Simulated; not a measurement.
# MgSi7C8, r2SCAN: a self-consistent calculation at fixed positions

Program: an electronic-structure code (development build), plane waves with its own PAW datasets. The cell is a crystal's, with a point defect. It was generated, and needn't be a real material.

## Input

Lengths are in Å, energies in eV and positions fractional. Keys for the starting density, mixing and convergence are left out.

```yaml
crystal:
  lattice:
    - [0.0, 4.39643619, 4.39643619]
    - [4.39643619, 0.0, 4.39643619]
    - [4.39643619, 4.39643619, 0.0]
  atoms:
    - { symbol: Mg, position: [0.0, 0.0, 0.0] }
    - { symbol: Si, position: [0.0, 0.0, 0.5] }
    - { symbol: Si, position: [0.0, 0.5, 0.0] }
    - { symbol: Si, position: [0.0, 0.5, 0.5] }
    - { symbol: Si, position: [0.5, 0.0, 0.0] }
    - { symbol: Si, position: [0.5, 0.0, 0.5] }
    - { symbol: Si, position: [0.5, 0.5, 0.0] }
    - { symbol: Si, position: [0.5, 0.5, 0.5] }
    - { symbol: C, position: [0.133922127, 0.133922127, 0.133922127], spin: 0.5 }
    - { symbol: C, position: [0.133922127, 0.133922127, 0.59823362], spin: 0.5 }
    - { symbol: C, position: [0.133922127, 0.59823362, 0.133922127], spin: 0.5 }
    - { symbol: C, position: [0.125, 0.625, 0.625] }
    - { symbol: C, position: [0.59823362, 0.133922127, 0.133922127], spin: 0.5 }
    - { symbol: C, position: [0.625, 0.125, 0.625] }
    - { symbol: C, position: [0.625, 0.625, 0.125] }
    - { symbol: C, position: [0.625, 0.625, 0.625] }
kpoints:
  mp_grid: { grid: [4, 4, 4], shift: [0.0, 0.0, 0.0] }
magnetization:
  spin_polarized: true
scf:
  occupations: { method: fermi_dirac }
hamiltonian:
  pseudopotentials: { kind: paw }
  xc: r2scan
basis:
  ecutwfc: 500
```

## Result

- Free energy: -8413.6971 eV per cell, -525.8561 eV per atom (its zero depends on the PAW datasets)
- Energy extrapolated to zero smearing: -8413.6726 eV per cell
- Valence electrons: 70
- k-points at the start of the run: 8
- Spin: collinear
- Total spin moment of the cell: about 2.0 μB

Electrons near each atom are the smooth valence density's integral over a sphere (radii in Å: Mg 1.40, Si 1.40, C 1.06). The spheres may overlap, only waves up to 11 Å⁻¹ are summed, and the values aren't ionic charges. The spin moments are the program's own, from other spheres that don't overlap.

| Atom | Electrons | Spin moment, μB |
|---|---|---|
| Mg 1 | 9.87 | 0.05 |
| Si 2 | 4.54 | 0.00 |
| Si 3 | 4.54 | 0.00 |
| Si 4 | 4.54 | 0.00 |
| Si 5 | 4.54 | 0.00 |
| Si 6 | 4.54 | 0.00 |
| Si 7 | 4.54 | 0.00 |
| Si 8 | 4.41 | 0.00 |
| C 9 | 4.18 | 0.29 |
| C 10 | 4.18 | 0.29 |
| C 11 | 4.18 | 0.29 |
| C 12 | 4.23 | 0.01 |
| C 13 | 4.18 | 0.29 |
| C 14 | 4.23 | 0.01 |
| C 15 | 4.23 | 0.01 |
| C 16 | 4.23 | 0.01 |

Long-wave Fourier components of the smooth valence density, as its integral over the cell times exp(-iG·r), in electrons:

| h k l | d, Å | Re | Im |
|---|---|---|---|
| 1 1 1 | 5.077 | 5.33 | 0.86 |
| 0 1 0 | 5.077 | 5.33 | -0.86 |
| 1 0 0 | 5.077 | 5.33 | -0.86 |
| 0 0 1 | 5.077 | 5.33 | -0.86 |
| 0 1 1 | 4.396 | 4.66 | 0.00 |
| 1 0 1 | 4.396 | 4.66 | 0.00 |
| 1 1 0 | 4.396 | 4.66 | 0.00 |
| 1 2 1 | 3.109 | 6.26 | 0.00 |
| 1 -1 0 | 3.109 | 6.26 | 0.00 |
| 2 1 1 | 3.109 | 6.26 | 0.00 |
| 0 1 -1 | 3.109 | 6.26 | 0.00 |
| 1 0 -1 | 3.109 | 6.26 | 0.00 |
| 1 1 2 | 3.109 | 6.26 | 0.00 |
| 0 1 2 | 2.651 | 5.98 | 0.28 |

This state isn't known to be the ground state.
